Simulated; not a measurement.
# Ni8P4Yb2, PBE: a self-consistent calculation at fixed positions

Program: an electronic-structure code (development build), plane waves with its own PAW datasets. The cell is a crystal's, with a point defect. It was generated, and needn't be a real material.

## Input

Lengths are in Å, energies in eV and positions fractional. Keys for the starting density, mixing and convergence are left out.

```yaml
crystal:
  lattice:
    - [7.318055, 0.029929, 0.047917]
    - [0.029929, 7.148177, 0.005113]
    - [0.024378, 0.002601, 3.618978]
  atoms:
    - { symbol: Ni, position: [0.345385, 0.08289, 0.996203] }
    - { symbol: Ni, position: [0.414314, 0.832674, 0.495672] }
    - { symbol: P, position: [0.664212, 0.920782, 0.99842] }
    - { symbol: Ni, position: [0.578946, 0.16656, 0.517144] }
    - { symbol: Ni, position: [0.839013, 0.423269, 0.503854] }
    - { symbol: Ni, position: [0.910513, 0.655115, 0.971486] }
    - { symbol: Ni, position: [0.16127, 0.583599, 0.484798] }
    - { symbol: Ni, position: [0.081711, 0.330852, 0.980971] }
    - { symbol: P, position: [0.20917, 0.799681, 0.996231] }
    - { symbol: P, position: [0.711579, 0.714981, 0.50523] }
    - { symbol: Ni, position: [0.794725, 0.21623, 0.984936] }
    - { symbol: P, position: [0.291924, 0.291633, 0.476453] }
    - { symbol: Yb, position: [0.995162, 0.998464, 0.504232] }
    - { symbol: Yb, position: [0.498213, 0.505507, 0.001264] }
kpoints:
  mp_grid: { grid: [3, 3, 5], shift: [0.5, 0.0, 0.5] }
magnetization:
  spin_polarized: false
scf:
  occupations: { method: fermi_dirac }
  lower_state_search: "off"
hamiltonian:
  pseudopotentials: { kind: paw }
  xc: pbe
basis:
  ecutwfc: 420
```

## Result

- Free energy: -77337.8052 eV per cell, -5524.1289 eV per atom (its zero depends on the PAW datasets)
- Energy extrapolated to zero smearing: -77337.5407 eV per cell
- Valence electrons: 212
- k-points at the start of the run: 23
- Spin: not polarised

Electrons near each atom are the smooth valence density's integral over a sphere (radii in Å: Ni 1.38, P 1.39, Yb 1.40). The spheres may overlap, only waves up to 11 Å⁻¹ are summed, and the values aren't ionic charges.

| Atom | Electrons |
|---|---|
| Ni 1 | 17.95 |
| Ni 2 | 17.93 |
| P 3 | 4.81 |
| Ni 4 | 17.86 |
| Ni 5 | 17.88 |
| Ni 6 | 17.91 |
| Ni 7 | 17.88 |
| Ni 8 | 17.86 |
| P 9 | 4.91 |
| P 10 | 5.07 |
| Ni 11 | 18.02 |
| P 12 | 4.93 |
| Yb 13 | 22.19 |
| Yb 14 | 22.20 |

Long-wave Fourier components of the smooth valence density, as its integral over the cell times exp(-iG·r), in electrons:

| h k l | d, Å | Re | Im |
|---|---|---|---|
| 1 0 0 | 7.317 | 9.67 | 2.34 |
| 0 1 0 | 7.148 | -9.41 | -18.3 |
| 1 1 0 | 5.135 | 6.59 | -8.01 |
| 1 -1 0 | 5.092 | -27.2 | -6.58 |
| 2 0 0 | 3.659 | 27.0 | 21.3 |
| 0 0 1 | 3.619 | -0.28 | 6.43 |
| 0 2 0 | 3.574 | 12.9 | -18.0 |
| 2 1 0 | 3.268 | -8.73 | 20.7 |
| 1 0 1 | 3.261 | -8.61 | 4.79 |
| 2 -1 0 | 3.246 | 15.8 | 0.09 |
| 0 1 1 | 3.230 | -16.7 | -18.3 |
| 0 1 -1 | 3.227 | -22.6 | -19.2 |
| 1 0 -1 | 3.227 | -0.05 | -1.05 |
| 1 2 0 | 3.222 | 3.56 | -7.88 |

This state isn't known to be the ground state.
